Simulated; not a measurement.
# CuCoP2O7, PBE: a self-consistent calculation at fixed positions

Program: an electronic-structure code (development build), plane waves with its own PAW datasets. The cell is strained, with displaced atoms. It was generated, and needn't be a real material.

## Input

Lengths are in Å, energies in eV and positions fractional. Keys for the starting density, mixing and convergence are left out.

```yaml
crystal:
  lattice:
    - [1.717297, -4.170134, 0.054827]
    - [2.706173, 2.064877, 4.12632]
    - [-2.484953, -2.091798, 4.015326]
  atoms:
    - { symbol: Cu, position: [0.720956, 0.924115, 0.525471] }
    - { symbol: Co, position: [0.727771, 0.289986, 0.909753] }
    - { symbol: P, position: [0.31036, 0.405291, 0.424544] }
    - { symbol: P, position: [0.135204, 0.808975, 0.013655] }
    - { symbol: O, position: [0.000427, 0.246784, 0.597535] }
    - { symbol: O, position: [0.478558, 0.270364, 0.256136] }
    - { symbol: O, position: [0.511178, 0.544591, 0.583195] }
    - { symbol: O, position: [0.21789, 0.532016, 0.145835] }
    - { symbol: O, position: [0.440173, 0.998932, 0.845877] }
    - { symbol: O, position: [0.964083, 0.654836, 0.873898] }
    - { symbol: O, position: [0.943094, 0.96664, 0.14392] }
kpoints:
  mp_grid: { grid: [4, 4, 4], shift: [0.0, 0.0, 0.5] }
magnetization:
  spin_polarized: false
scf:
  occupations: { method: fermi_dirac }
  lower_state_search: "off"
hamiltonian:
  pseudopotentials: { kind: paw }
  xc: pbe
basis:
  ecutwfc: 420
```

## Result

- Free energy: -17230.9999 eV per cell, -1566.4545 eV per atom (its zero depends on the PAW datasets)
- Energy extrapolated to zero smearing: -17230.8689 eV per cell
- Valence electrons: 88
- k-points at the start of the run: 32
- Spin: not polarised

Electrons near each atom are the smooth valence density's integral over a sphere (radii in Å: Cu 1.40, Co 1.39, P 1.39, O 0.95). The spheres may overlap, only waves up to 11 Å⁻¹ are summed, and the values aren't ionic charges.

| Atom | Electrons |
|---|---|
| Cu 1 | 18.57 |
| Co 2 | 16.84 |
| P 3 | 10.13 |
| P 4 | 10.26 |
| O 5 | 5.95 |
| O 6 | 6.08 |
| O 7 | 5.84 |
| O 8 | 5.98 |
| O 9 | 5.89 |
| O 10 | 6.02 |
| O 11 | 5.96 |

Long-wave Fourier components of the smooth valence density, as its integral over the cell times exp(-iG·r), in electrons:

| h k l | d, Å | Re | Im |
|---|---|---|---|
| 0 1 0 | 5.132 | 6.42 | -8.08 |
| 0 0 1 | 4.913 | 0.38 | 9.15 |
| 1 0 0 | 4.326 | -3.16 | 21.4 |
| 0 1 1 | 4.067 | -7.84 | -5.91 |
| 1 0 1 | 3.718 | -5.16 | -6.77 |
| 1 -1 0 | 3.699 | -4.28 | 9.07 |
| 0 1 -1 | 3.189 | -10.4 | -9.28 |
| 1 1 1 | 3.020 | 27.0 | -4.33 |
| 1 1 0 | 3.019 | 5.13 | 18.9 |
| 1 -1 1 | 3.002 | -20.1 | -36.7 |
| 1 0 -1 | 2.919 | 18.5 | -5.04 |
| 1 -1 -1 | 2.910 | -22.2 | -13.1 |
| 0 2 0 | 2.566 | 2.68 | 13.3 |
| 0 2 1 | 2.536 | -10.4 | -11.5 |

This state isn't known to be the ground state.
